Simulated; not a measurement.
# K2NaF6Mo, PBE with spin-orbit coupling: a self-consistent calculation at fixed positions

Program: an electronic-structure code (development build), plane waves with its own PAW datasets. The cell is strained, with displaced atoms. It was generated, and needn't be a real material.

## Input

Lengths are in Å, energies in eV and positions fractional. Keys for the starting density, mixing and convergence are left out.

```yaml
crystal:
  lattice:
    - [0.257907, 4.309975, 4.062806]
    - [4.092553, 0.156175, 4.164539]
    - [4.111439, 4.430594, 0.137288]
  atoms:
    - { symbol: K, position: [0.21922, 0.258736, 0.25522] }
    - { symbol: K, position: [0.77115, 0.752668, 0.742269] }
    - { symbol: Na, position: [0.471872, 0.470859, 0.536077] }
    - { symbol: F, position: [0.742631, 0.23473, 0.269445] }
    - { symbol: F, position: [0.240948, 0.756883, 0.242006] }
    - { symbol: F, position: [0.228813, 0.783003, 0.757482] }
    - { symbol: F, position: [0.758125, 0.255683, 0.742395] }
    - { symbol: F, position: [0.234804, 0.255837, 0.761285] }
    - { symbol: F, position: [0.744898, 0.750859, 0.254477] }
    - { symbol: Mo, position: [0.998835, 0.019665, 0.987102] }
kpoints:
  mp_grid: { grid: [4, 4, 4], shift: [0.0, 0.0, 0.0] }
magnetization:
  noncollinear: true
  spin_orbit: true
scf:
  occupations: { method: fermi_dirac, width: 0.0604 }
hamiltonian:
  pseudopotentials: { kind: paw_fr }
  xc: pbe
basis:
  ecutwfc: 420
```

## Result

- Free energy: -14376.2674 eV per cell, -1437.6267 eV per atom (its zero depends on the PAW datasets)
- Energy extrapolated to zero smearing: -14376.1798 eV per cell
- Valence electrons: 83
- k-points at the start of the run: 36
- Spin: spinor wavefunctions, with every site's spin moment under 0.01 μB

Electrons near each atom are the smooth valence density's integral over a sphere (radii in Å: K 1.40, Na 1.40, F 0.96, Mo 1.40). The spheres may overlap, only waves up to 11 Å⁻¹ are summed, and the values aren't ionic charges.

| Atom | Electrons |
|---|---|
| K 1 | 7.85 |
| K 2 | 7.85 |
| Na 3 | 9.22 |
| F 4 | 6.76 |
| F 5 | 6.71 |
| F 6 | 6.80 |
| F 7 | 6.73 |
| F 8 | 6.82 |
| F 9 | 6.71 |
| Mo 10 | 13.26 |

Long-wave Fourier components of the smooth valence density, as the integral over the cell of the density times exp(-iG·r), in electrons:

| h k l | d, Å | Re | Im |
|---|---|---|---|
| 1 1 1 | 4.945 | 3.15 | -1.43 |
| 0 0 1 | 4.718 | 2.25 | 2.49 |
| 0 1 0 | 4.707 | 4.40 | -2.76 |
| 1 0 0 | 4.540 | 6.61 | -1.03 |
| 1 0 1 | 4.285 | 17.2 | -0.39 |
| 1 1 0 | 4.040 | 16.5 | 0.97 |
| 0 1 1 | 3.961 | 17.2 | 0.57 |
| 1 1 2 | 3.010 | 13.6 | 0.03 |
| 2 1 1 | 2.947 | 12.5 | 1.76 |
| 0 1 -1 | 2.931 | 12.2 | 1.64 |
| 1 2 1 | 2.916 | 13.0 | 1.67 |
| 1 -1 0 | 2.817 | 12.6 | 0.45 |
| 1 0 -1 | 2.748 | 11.8 | -1.29 |
| 2 1 2 | 2.621 | 1.19 | -0.17 |

A later search on this cell and these settings reached a state 121 meV per atom lower, so the state above isn't the ground state.
